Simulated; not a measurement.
# Pd2O4Ag3Au, PBE: a self-consistent calculation at fixed positions

Program: an electronic-structure code (development build), plane waves with its own PAW datasets. The cell is a crystal's, with a point defect. It was generated, and needn't be a real material.

## Input

Lengths are in Å, energies in eV and positions fractional. Keys for the starting density, mixing and convergence are left out.

```yaml
crystal:
  lattice:
    - [0.003921, 5.906729, 0.000372]
    - [4.476572, 0.002969, -0.000945]
    - [2.240293, 1.477861, -4.863292]
  atoms:
    - { symbol: Pd, position: [0.992833, 0.995056, 0.00592] }
    - { symbol: Pd, position: [0.494089, 0.998625, 0.998756] }
    - { symbol: O, position: [0.182239, 0.869776, 0.269315] }
    - { symbol: O, position: [0.680308, 0.86457, 0.287919] }
    - { symbol: O, position: [0.318848, 0.134756, 0.723907] }
    - { symbol: O, position: [0.817313, 0.135263, 0.72544] }
    - { symbol: Ag, position: [0.169196, 0.360744, 0.286225] }
    - { symbol: Ag, position: [0.683279, 0.359409, 0.279397] }
    - { symbol: Ag, position: [0.322238, 0.638229, 0.712113] }
    - { symbol: Au, position: [0.825348, 0.636308, 0.714844] }
kpoints:
  mp_grid: { grid: [3, 5, 4], shift: [0.5, 0.5, 0.5] }
magnetization:
  spin_polarized: false
scf:
  occupations: { method: fermi_dirac }
hamiltonian:
  pseudopotentials: { kind: paw }
  xc: pbe
total_charge: 1
basis:
  ecutwfc: 420
```

## Result

- Free energy: -52142.5786 eV per cell, -5214.2579 eV per atom (its zero depends on the PAW datasets)
- Energy extrapolated to zero smearing: -52142.5039 eV per cell
- Valence electrons: 135
- k-points at the start of the run: 30
- Spin: not polarised

Electrons near each atom are the smooth valence density's integral over a sphere (radii in Å: Pd 1.40, O 0.95, Ag 1.40, Au 1.40). The spheres may overlap, only waves up to 11 Å⁻¹ are summed, and the values aren't ionic charges.

| Atom | Electrons |
|---|---|
| Pd 1 | 17.72 |
| Pd 2 | 17.71 |
| O 3 | 5.63 |
| O 4 | 5.59 |
| O 5 | 5.60 |
| O 6 | 5.61 |
| Ag 7 | 17.96 |
| Ag 8 | 17.98 |
| Ag 9 | 17.96 |
| Au 10 | 17.68 |

Long-wave Fourier components of the smooth valence density, as its integral over the cell times exp(-iG·r), in electrons:

| h k l | d, Å | Re | Im |
|---|---|---|---|
| 1 0 0 | 5.652 | 1.33 | 0.31 |
| 0 0 1 | 4.863 | 12.7 | -0.99 |
| 1 0 1 | 4.366 | 1.02 | -1.32 |
| 0 1 1 | 4.067 | 4.20 | -0.34 |
| 0 1 0 | 4.066 | 2.92 | -0.30 |
| 1 1 1 | 3.511 | -0.78 | 0.36 |
| 1 -1 0 | 3.507 | -1.88 | 0.79 |
| 1 0 -1 | 3.249 | -1.43 | 2.17 |
| 1 1 0 | 3.127 | 0.46 | -0.54 |
| 1 -1 -1 | 3.125 | 0.28 | -1.43 |
| 2 0 0 | 2.826 | -17.2 | 0.99 |
| 2 0 1 | 2.826 | -19.3 | 1.95 |
| 1 1 2 | 2.631 | -1.00 | -2.25 |
| 1 -1 1 | 2.628 | -0.46 | -1.63 |

This state isn't known to be the ground state.
